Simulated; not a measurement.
# Ga2Th, a composed functional: a self-consistent calculation at fixed positions

Program: an electronic-structure code (development build), plane waves with its own PAW datasets. The cell is a known structure type with other elements put in, at an estimated volume. It was generated, and needn't be a real material.

## Input

Lengths are in Å, energies in eV and positions fractional. Keys for the starting density, mixing and convergence are left out.

```yaml
crystal:
  lattice:
    - [2.125994, 3.682328, 0.0]
    - [-2.125994, 3.682328, 0.0]
    - [0.0, 0.0, 4.127434]
  atoms:
    - { symbol: Ga, position: [0.3333, 0.3334, 0.5] }
    - { symbol: Ga, position: [0.6666, 0.6667, 0.5] }
    - { symbol: Th, position: [0.0, 0.0, 0.0] }
kpoints:
  mp_grid: { grid: [5, 5, 4], shift: [0.0, 0.0, 0.5] }
magnetization:
  spin_polarized: false
scf:
  occupations: { method: gaussian, width: 0.0247 }
  lower_state_search: "off"
hamiltonian:
  pseudopotentials: { kind: paw }
  xc: { exchange: { slater: 0.14, pbe: 0.86 }, correlation: vwn5 }
basis:
  ecutwfc: 420
```

## Result

- Free energy: -20881.5506 eV per cell, -6960.5169 eV per atom (its zero depends on the PAW datasets)
- Energy extrapolated to zero smearing: -20881.5506 eV per cell
- Valence electrons: 38
- k-points at the start of the run: 18
- Spin: not polarised

Electrons near each atom are the smooth valence density's integral over a sphere (radii in Å: Ga 1.40, Th 1.40). The spheres may overlap, only waves up to 11 Å⁻¹ are summed, and the values aren't ionic charges.

| Atom | Electrons |
|---|---|
| Ga 1 | 12.42 |
| Ga 2 | 12.42 |
| Th 3 | 8.58 |

Long-wave Fourier components of the smooth valence density, as its integral over the cell times exp(-iG·r), in electrons:

| h k l | d, Å | Re | Im |
|---|---|---|---|
| 0 0 1 | 4.127 | -14.7 | 0.00 |
| 0 1 0 | 3.682 | -4.74 | 0.00 |
| 1 0 0 | 3.682 | -4.74 | 0.00 |
| 1 1 0 | 3.682 | -4.73 | 0.00 |
| 0 1 1 | 2.748 | 11.8 | 0.00 |
| 0 1 -1 | 2.748 | 11.8 | 0.00 |
| 1 0 1 | 2.748 | 11.8 | 0.00 |
| 1 0 -1 | 2.748 | 11.8 | 0.00 |
| 1 1 1 | 2.748 | 11.7 | 0.00 |
| 1 1 -1 | 2.748 | 11.7 | 0.00 |
| 1 -1 0 | 2.126 | 15.9 | 0.01 |
| 1 2 0 | 2.126 | 15.9 | 0.00 |
| 2 1 0 | 2.126 | 15.9 | 0.00 |
| 0 0 2 | 2.064 | 15.3 | 0.00 |

This state isn't known to be the ground state.
